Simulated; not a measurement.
# TlPd2Y, a composed functional: a self-consistent calculation at fixed positions

Program: an electronic-structure code (development build), plane waves with its own PAW datasets. The cell is a known structure type with other elements put in, then strained and with its atoms displaced. It was generated, and needn't be a real material.

## Input

Lengths are in Å, energies in eV and positions fractional. Keys for the starting density, mixing and convergence are left out.

```yaml
crystal:
  lattice:
    - [-0.028521, 3.476714, 3.376226]
    - [3.516046, -0.030333, 3.378038]
    - [3.438696, 3.401176, 0.047017]
  atoms:
    - { symbol: Tl, position: [0.958028, 0.975227, 0.035876] }
    - { symbol: Pd, position: [0.330262, 0.272942, 0.225935] }
    - { symbol: Pd, position: [0.771164, 0.72635, 0.742611] }
    - { symbol: "Y", position: [0.548654, 0.497858, 0.538592] }
kpoints:
  mp_grid: { grid: [3, 3, 3], shift: [0, 0, 0] }
magnetization:
  spin_polarized: false
scf:
  occupations: { method: fermi_dirac }
hamiltonian:
  pseudopotentials: { kind: paw }
  xc:
    exchange: pbe
    correlation: pbe
    exx: [{ coeff: 0.215, omega: 0.453 }, { coeff: 0.102 }]
basis:
  ecutwfc: 420
```

## Result

The hybrid ran on the mesh above. Its free energy and density were then corrected to a 5×5×5 mesh, by adding the change that a PBE run showed between the two meshes.

- Free energy: -29248.2046 eV per cell, -7312.0512 eV per atom (its zero depends on the PAW datasets)
- Valence electrons: 60
- k-points at the start of the run: 14
- Spin: not polarised

Electrons near each atom are the smooth valence density's integral over a sphere (radii in Å: Tl 1.40, Pd 1.40, Y 1.40). The spheres may overlap, only waves up to 11 Å⁻¹ are summed, and the values aren't ionic charges.

| Atom | Electrons |
|---|---|
| Tl 1 | 11.47 |
| Pd 2 | 17.40 |
| Pd 3 | 17.37 |
| Y 4 | 8.93 |

Long-wave Fourier components of the smooth valence density, as its integral over the cell times exp(-iG·r), in electrons:

| h k l | d, Å | Re | Im |
|---|---|---|---|
| 0 1 0 | 4.002 | -2.19 | 1.29 |
| 1 0 0 | 4.000 | -2.91 | 6.01 |
| 1 1 1 | 3.959 | 10.4 | 3.52 |
| 0 0 1 | 3.886 | 3.43 | -0.17 |
| 0 1 1 | 3.490 | -11.9 | -4.60 |
| 1 0 1 | 3.453 | -12.0 | 2.73 |
| 1 1 0 | 3.353 | -10.1 | 8.93 |
| 1 -1 0 | 2.493 | 28.0 | -6.94 |
| 1 2 1 | 2.436 | 25.4 | -3.86 |
| 2 1 1 | 2.422 | 21.9 | -9.29 |
| 1 1 2 | 2.418 | 26.4 | -5.03 |
| 1 0 -1 | 2.401 | 25.2 | -5.28 |
| 0 1 -1 | 2.389 | 26.8 | 1.10 |
| 0 2 1 | 2.118 | 4.89 | 1.48 |

This state isn't known to be the ground state.
